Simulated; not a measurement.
# Sm2O2I2, B3LYP5: a self-consistent calculation at fixed positions

Program: an electronic-structure code (development build), plane waves with its own PAW datasets. The cell is a known structure type with other elements put in, at an estimated volume. It was generated, and needn't be a real material.

## Input

Lengths are in Å, energies in eV and positions fractional. Keys for the starting density, mixing and convergence are left out.

```yaml
crystal:
  lattice:
    - [4.018322, 0.0, 0.0]
    - [0.0, 4.018322, 0.0]
    - [0.0, 0.0, 9.010246]
  atoms:
    - { symbol: Sm, position: [0.0, 0.5, 0.131], spin: 5.0 }
    - { symbol: Sm, position: [0.5, 0.0, 0.869], spin: 5.0 }
    - { symbol: O, position: [0.0, 0.0, 0.0] }
    - { symbol: O, position: [0.5, 0.5, 0.0] }
    - { symbol: I, position: [0.0, 0.5, 0.672] }
    - { symbol: I, position: [0.5, 0.0, 0.328] }
kpoints:
  mp_grid: { grid: [5, 5, 2], shift: [0, 0, 0] }
magnetization:
  spin_polarized: true
scf:
  occupations: { method: fermi_dirac, width: 0.0226 }
hamiltonian:
  pseudopotentials: { kind: paw }
  xc: b3lyp5
basis:
  ecutwfc: 420
```

## Result

- Free energy: -32696.1852 eV per cell, -5449.3642 eV per atom (its zero depends on the PAW datasets)
- Energy extrapolated to zero smearing: -32696.1852 eV per cell
- Valence electrons: 78
- k-points at the start of the run: 12
- Spin: collinear
- Total spin moment of the cell: about 10.0 μB

Electrons near each atom are the smooth valence density's integral over a sphere (radii in Å: Sm 1.40, O 0.95, I 1.40). The spheres may overlap, only waves up to 11 Å⁻¹ are summed, and the values aren't ionic charges. The spin moments are the program's own, from other spheres that don't overlap.

| Atom | Electrons | Spin moment, μB |
|---|---|---|
| Sm 1 | 13.60 | 4.90 |
| Sm 2 | 13.60 | 4.90 |
| O 3 | 5.76 | -0.04 |
| O 4 | 5.76 | -0.04 |
| I 5 | 15.20 | -0.01 |
| I 6 | 15.20 | -0.01 |

Long-wave Fourier components of the smooth valence density, as its integral over the cell times exp(-iG·r), in electrons:

| h k l | d, Å | Re | Im |
|---|---|---|---|
| 0 0 1 | 9.010 | 16.6 | 0.00 |
| 0 0 2 | 4.505 | -5.52 | 0.00 |
| 0 1 1 | 3.670 | 0.00 | -6.10 |
| 0 1 -1 | 3.670 | 0.00 | 6.10 |
| 1 0 1 | 3.670 | 0.00 | 6.09 |
| 1 0 -1 | 3.670 | 0.00 | -6.09 |
| 0 0 3 | 3.003 | 15.8 | 0.00 |
| 0 1 2 | 2.999 | -0.01 | 34.0 |
| 0 1 -2 | 2.999 | 0.01 | -34.0 |
| 1 0 2 | 2.999 | 0.00 | -34.0 |
| 1 0 -2 | 2.999 | 0.00 | 34.0 |
| 1 1 0 | 2.841 | -26.6 | -0.01 |
| 1 -1 0 | 2.841 | -26.6 | 0.01 |
| 1 1 1 | 2.710 | 6.69 | -0.01 |

This state isn't known to be the ground state. A hybrid can settle in a wrong state on a partly filled d or f shell, so these values are doubtful.
